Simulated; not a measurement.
# Co2Br2O2, PBEsol +U: a self-consistent calculation at fixed positions

Program: an electronic-structure code (development build), plane waves with its own PAW datasets. The cell is a known structure type with other elements put in, at an estimated volume. It was generated, and needn't be a real material.

## Input

Lengths are in Å, energies in eV and positions fractional. Keys for the starting density, mixing and convergence are left out.

```yaml
crystal:
  lattice:
    - [3.93765101, 0.0, 0.0]
    - [0.0, 8.24719089, 0.0]
    - [0.0, 0.0, 3.43971478]
  atoms:
    - { symbol: Co, position: [0.25, 0.11568, 0.75] }
    - { symbol: Co, position: [0.75, 0.88432, 0.25] }
    - { symbol: Br, position: [0.25, 0.33003, 0.25] }
    - { symbol: Br, position: [0.75, 0.66997, 0.75] }
    - { symbol: O, position: [0.25, 0.95168, 0.25] }
    - { symbol: O, position: [0.75, 0.04832, 0.75] }
kpoints:
  mp_grid: { grid: [5, 3, 5], shift: [0.0, 0.0, 0.0] }
magnetization:
  spin_polarized: true
scf:
  occupations: { method: fermi_dirac, width: 0.0931 }
hamiltonian:
  pseudopotentials: { kind: paw }
  xc: pbesol
  hubbard:
    projectors: all-electron-ortho-atomic
    sites: [{ species: Co, l: d, u_eff: 6.26 }]
    double_counting: amf
basis:
  ecutwfc: 420
```

## Result

- Free energy: -16784.1608 eV per cell, -2797.3601 eV per atom (its zero depends on the PAW datasets)
- Energy extrapolated to zero smearing: -16784.1606 eV per cell
- Valence electrons: 60
- k-points at the start of the run: 38 (the crystal's symmetry wasn't imposed)
- Spin: collinear, with every site's spin moment under 0.01 μB

Electrons near each atom are the smooth valence density's integral over a sphere (radii in Å: Co 1.39, Br 1.40, O 0.95). The spheres may overlap, only waves up to 11 Å⁻¹ are summed, and the values aren't ionic charges.

| Atom | Electrons |
|---|---|
| Co 1 | 16.30 |
| Co 2 | 16.30 |
| Br 3 | 6.06 |
| Br 4 | 6.06 |
| O 5 | 5.57 |
| O 6 | 5.57 |

Long-wave Fourier components of the smooth valence density, as its integral over the cell times exp(-iG·r), in electrons:

| h k l | d, Å | Re | Im |
|---|---|---|---|
| 0 1 0 | 8.247 | 29.1 | 0.00 |
| 0 2 0 | 4.124 | 6.96 | 0.00 |
| 1 1 0 | 3.553 | -21.1 | 0.00 |
| 1 -1 0 | 3.553 | 21.1 | 0.00 |
| 0 1 1 | 3.175 | 14.0 | 0.00 |
| 0 1 -1 | 3.175 | -14.0 | 0.00 |
| 1 2 0 | 2.848 | -14.7 | 0.00 |
| 1 -2 0 | 2.848 | 14.7 | 0.00 |
| 0 3 0 | 2.749 | -3.63 | 0.00 |
| 0 2 1 | 2.641 | 31.1 | 0.00 |
| 0 2 -1 | 2.641 | -31.1 | 0.00 |
| 1 0 1 | 2.591 | 10.7 | 0.00 |
| 1 0 -1 | 2.591 | -10.7 | 0.00 |
| 1 1 1 | 2.471 | 11.0 | 0.00 |

This state isn't known to be the ground state.
